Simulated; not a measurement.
# O2Rh, PBE: a self-consistent calculation at fixed positions

Program: an electronic-structure code (development build), plane waves with its own PAW datasets. The cell is a known structure type with other elements put in, at an estimated volume. It was generated, and needn't be a real material.

## Input

Lengths are in Å, energies in eV and positions fractional. Keys for the starting density, mixing and convergence are left out.

```yaml
crystal:
  lattice:
    - [3.056566, 0.0, 0.0]
    - [-1.528283, 2.647065, 0.0]
    - [0.0, 0.0, 4.1027]
  atoms:
    - { symbol: O, position: [0.3333, 0.6667, 0.25] }
    - { symbol: O, position: [0.6667, 0.3333, 0.75] }
    - { symbol: Rh, position: [0.0, 0.0, 0.0] }
kpoints:
  mp_grid: { grid: [7, 7, 5], shift: [0.0, 0.0, 0.0] }
magnetization:
  spin_polarized: false
scf:
  occupations: { method: fermi_dirac }
  lower_state_search: "off"
hamiltonian:
  pseudopotentials: { kind: paw }
  xc: pbe
basis:
  ecutwfc: 420
```

## Result

- Free energy: -7534.5638 eV per cell, -2511.5213 eV per atom (its zero depends on the PAW datasets)
- Energy extrapolated to zero smearing: -7534.5181 eV per cell
- Valence electrons: 29
- k-points at the start of the run: 72
- Spin: not polarised

Electrons near each atom are the smooth valence density's integral over a sphere (radii in Å: O 0.95, Rh 1.40). The spheres may overlap, only waves up to 11 Å⁻¹ are summed, and the values aren't ionic charges.

| Atom | Electrons |
|---|---|
| O 1 | 5.58 |
| O 2 | 5.58 |
| Rh 3 | 16.60 |

Long-wave Fourier components of the smooth valence density, as the integral over the cell of the density times exp(-iG·r), in electrons:

| h k l | d, Å | Re | Im |
|---|---|---|---|
| 0 0 1 | 4.103 | 12.8 | 0.00 |
| 0 1 0 | 2.647 | 5.41 | 0.00 |
| 1 0 0 | 2.647 | 5.41 | 0.00 |
| 1 -1 0 | 2.647 | 5.41 | 0.00 |
| 0 1 1 | 2.224 | 13.6 | 0.00 |
| 0 1 -1 | 2.224 | 1.92 | 0.00 |
| 1 0 1 | 2.224 | 1.92 | 0.00 |
| 1 0 -1 | 2.224 | 13.6 | 0.00 |
| 1 -1 1 | 2.224 | 13.6 | 0.00 |
| 1 -1 -1 | 2.224 | 1.92 | 0.00 |
| 0 0 2 | 2.051 | 0.89 | 0.00 |
| 0 1 2 | 1.621 | 6.61 | 0.00 |
| 0 1 -2 | 1.621 | 6.68 | 0.00 |
| 1 0 2 | 1.621 | 6.68 | 0.00 |

This state isn't known to be the ground state.
